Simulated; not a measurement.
# LiAu, r2SCAN: a self-consistent calculation at fixed positions

Program: an electronic-structure code (development build), plane waves with its own PAW datasets. The cell is a known structure type with other elements put in, then strained and with its atoms displaced. It was generated, and needn't be a real material.

## Input

Lengths are in Å, energies in eV and positions fractional. Keys for the starting density, mixing and convergence are left out.

```yaml
crystal:
  lattice:
    - [3.131684, -0.005525, -0.035208]
    - [-0.005525, 3.110837, -0.043553]
    - [-0.035208, -0.043553, 3.142823]
  atoms:
    - { symbol: Li, position: [0.01706, 0.987989, 0.945355] }
    - { symbol: Au, position: [0.496233, 0.485549, 0.475482] }
kpoints:
  mp_grid: { grid: [6, 6, 6], shift: [0.5, 0.0, 0.5] }
magnetization:
  spin_polarized: false
scf:
  occupations: { method: gaussian, width: 0.1103 }
  lower_state_search: "off"
hamiltonian:
  pseudopotentials: { kind: paw }
  xc: r2scan
basis:
  ecutwfc: 500
```

## Result

- Free energy: -13369.6786 eV per cell, -6684.8393 eV per atom (its zero depends on the PAW datasets)
- Energy extrapolated to zero smearing: -13369.6766 eV per cell
- Valence electrons: 22
- k-points at the start of the run: 108
- Spin: not polarised

Electrons near each atom are the smooth valence density's integral over a sphere (radii in Å: Li 1.40, Au 1.40). The spheres may overlap, only waves up to 11 Å⁻¹ are summed, and the values aren't ionic charges.

| Atom | Electrons |
|---|---|
| Li 1 | 2.98 |
| Au 2 | 17.84 |

Long-wave Fourier components of the smooth valence density, as the integral over the cell of the density times exp(-iG·r), in electrons:

| h k l | d, Å | Re | Im |
|---|---|---|---|
| 0 0 1 | 3.141 | -10.3 | -1.22 |
| 1 0 0 | 3.131 | -10.3 | -0.50 |
| 0 1 0 | 3.110 | -10.2 | -0.95 |
| 1 0 -1 | 2.243 | 9.78 | -1.78 |
| 0 1 -1 | 2.242 | 9.92 | -0.95 |
| 1 -1 0 | 2.211 | 9.77 | -0.84 |
| 1 1 0 | 2.202 | 9.71 | 0.89 |
| 1 0 1 | 2.193 | 9.55 | 1.81 |
| 0 1 1 | 2.180 | 9.26 | 2.59 |
| 1 1 -1 | 1.834 | -4.69 | -0.28 |
| 1 -1 1 | 1.811 | -4.46 | -0.28 |
| 1 -1 -1 | 1.805 | -4.47 | 0.58 |
| 1 1 1 | 1.774 | -4.10 | -1.07 |
| 0 0 2 | 1.571 | 5.06 | 2.10 |

This state isn't known to be the ground state.
